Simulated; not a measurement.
# Ru2In4Ga, PBE: a self-consistent calculation at fixed positions

Program: an electronic-structure code (development build), plane waves with its own PAW datasets. The cell is a crystal's, with a point defect. It was generated, and needn't be a real material.

## Input

Lengths are in Å, energies in eV and positions fractional. Keys for the starting density, mixing and convergence are left out.

```yaml
crystal:
  lattice:
    - [5.984443, -0.01721, -0.007015]
    - [-0.0193, 6.70929, -8.7e-05]
    - [-0.003747, -4.2e-05, 3.191131]
  atoms:
    - { symbol: Ru, position: [0.008894, 0.000316, 0.006572] }
    - { symbol: Ru, position: [0.487356, 0.492647, 0.506672] }
    - { symbol: In, position: [0.181002, 0.360294, 0.999167] }
    - { symbol: In, position: [0.817063, 0.641233, 0.003146] }
    - { symbol: In, position: [0.684758, 0.142496, 0.514115] }
    - { symbol: In, position: [0.322836, 0.857532, 0.488907] }
    - { symbol: Ga, position: [0.915969, 0.416143, 0.490838] }
kpoints:
  mp_grid: { grid: [3, 3, 6], shift: [0.0, 0.0, 0.5] }
magnetization:
  spin_polarized: false
scf:
  occupations: { method: methfessel_paxton, width: 0.029 }
  lower_state_search: "off"
hamiltonian:
  pseudopotentials: { kind: paw }
  xc: pbe
basis:
  ecutwfc: 420
```

## Result

- Free energy: -37924.3418 eV per cell, -5417.7631 eV per atom (its zero depends on the PAW datasets)
- Energy extrapolated to zero smearing: -37924.3418 eV per cell
- Valence electrons: 97
- k-points at the start of the run: 27
- Spin: not polarised

Electrons near each atom are the smooth valence density's integral over a sphere (radii in Å: Ru 1.40, In 1.40, Ga 1.40). The spheres may overlap, only waves up to 11 Å⁻¹ are summed, and the values aren't ionic charges.

| Atom | Electrons |
|---|---|
| Ru 1 | 15.23 |
| Ru 2 | 15.32 |
| In 3 | 12.07 |
| In 4 | 11.96 |
| In 5 | 11.78 |
| In 6 | 11.60 |
| Ga 7 | 13.26 |

Long-wave Fourier components of the smooth valence density, as its integral over the cell times exp(-iG·r), in electrons:

| h k l | d, Å | Re | Im |
|---|---|---|---|
| 0 1 0 | 6.709 | -10.5 | -6.60 |
| 1 0 0 | 5.984 | 9.96 | 4.24 |
| 1 -1 0 | 4.479 | 4.09 | 0.27 |
| 1 1 0 | 4.453 | 9.62 | -8.73 |
| 0 2 0 | 3.355 | 19.2 | 9.41 |
| 0 0 1 | 3.191 | -9.34 | -0.50 |
| 2 0 0 | 2.992 | 4.10 | 8.70 |
| 1 -2 0 | 2.933 | -18.2 | -4.82 |
| 1 2 0 | 2.919 | 26.4 | 6.42 |
| 0 1 -1 | 2.882 | 7.18 | 5.10 |
| 0 1 1 | 2.882 | 8.77 | 4.73 |
| 1 0 -1 | 2.818 | 23.1 | -3.03 |
| 1 0 1 | 2.813 | 21.9 | -5.57 |
| 2 -1 0 | 2.739 | 8.96 | -6.18 |

This state isn't known to be the ground state.
